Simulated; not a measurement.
# Cu2Ba2Te6Y2, PBE: a self-consistent calculation at fixed positions

Program: an electronic-structure code (development build), plane waves with its own PAW datasets. The cell is strained, with displaced atoms. It was generated, and needn't be a real material.

## Input

Lengths are in Å, energies in eV and positions fractional. Keys for the starting density, mixing and convergence are left out.

```yaml
crystal:
  lattice:
    - [4.377324, 0.049449, 0.010873]
    - [2.106045, -7.159181, 0.092577]
    - [-0.027885, 0.133762, -11.205844]
  atoms:
    - { symbol: Cu, position: [0.477415, 0.062796, 0.75468] }
    - { symbol: Cu, position: [0.511524, 0.921658, 0.243045] }
    - { symbol: Ba, position: [0.767434, 0.491103, 0.744233] }
    - { symbol: Ba, position: [0.239549, 0.514844, 0.251077] }
    - { symbol: Te, position: [0.348163, 0.272448, 0.929704] }
    - { symbol: Te, position: [0.640061, 0.730535, 0.44283] }
    - { symbol: Te, position: [0.623848, 0.727891, 0.056625] }
    - { symbol: Te, position: [0.373875, 0.275577, 0.562844] }
    - { symbol: "Y", position: [0.99948, 0.006072, 0.999715] }
    - { symbol: "Y", position: [0.004304, 0.002404, 0.500142] }
    - { symbol: Te, position: [0.061944, 0.852668, 0.756454] }
    - { symbol: Te, position: [0.889734, 0.133133, 0.255369] }
kpoints:
  mp_grid: { grid: [4, 3, 2], shift: [0.5, 0.5, 0.0] }
magnetization:
  spin_polarized: false
scf:
  occupations: { method: fermi_dirac }
  lower_state_search: "off"
hamiltonian:
  pseudopotentials: { kind: paw }
  xc: pbe
basis:
  ecutwfc: 420
```

## Result

- Free energy: -74741.0630 eV per cell, -6228.4219 eV per atom (its zero depends on the PAW datasets)
- Energy extrapolated to zero smearing: -74741.0618 eV per cell
- Valence electrons: 176
- k-points at the start of the run: 12
- Spin: not polarised

Electrons near each atom are the smooth valence density's integral over a sphere (radii in Å: Cu 1.40, Ba 1.40, Te 1.40, Y 1.40). The spheres may overlap, only waves up to 11 Å⁻¹ are summed, and the values aren't ionic charges.

| Atom | Electrons |
|---|---|
| Cu 1 | 18.59 |
| Cu 2 | 18.58 |
| Ba 3 | 7.39 |
| Ba 4 | 7.37 |
| Te 5 | 14.31 |
| Te 6 | 14.27 |
| Te 7 | 14.28 |
| Te 8 | 14.26 |
| Y 9 | 8.88 |
| Y 10 | 8.88 |
| Te 11 | 14.31 |
| Te 12 | 14.30 |

Long-wave Fourier components of the smooth valence density, as its integral over the cell times exp(-iG·r), in electrons:

| h k l | d, Å | Re | Im |
|---|---|---|---|
| 0 0 1 | 11.203 | 0.81 | 1.76 |
| 0 1 0 | 7.181 | 45.5 | 2.30 |
| 0 1 -1 | 6.113 | -14.1 | 1.63 |
| 0 1 1 | 5.980 | 17.2 | 0.35 |
| 0 0 2 | 5.602 | -20.1 | 2.04 |
| 0 1 -2 | 4.469 | -25.7 | -1.95 |
| 0 1 2 | 4.366 | -22.7 | 0.70 |
| 1 0 0 | 4.213 | -28.7 | 1.12 |
| 1 1 0 | 4.160 | -25.8 | 0.83 |
| 1 0 1 | 3.946 | 17.8 | -0.43 |
| 1 0 -1 | 3.941 | -18.7 | -3.71 |
| 1 1 -1 | 3.915 | 19.8 | 1.87 |
| 1 1 1 | 3.884 | -22.5 | -5.71 |
| 0 0 3 | 3.734 | -4.47 | 1.57 |

This state isn't known to be the ground state.
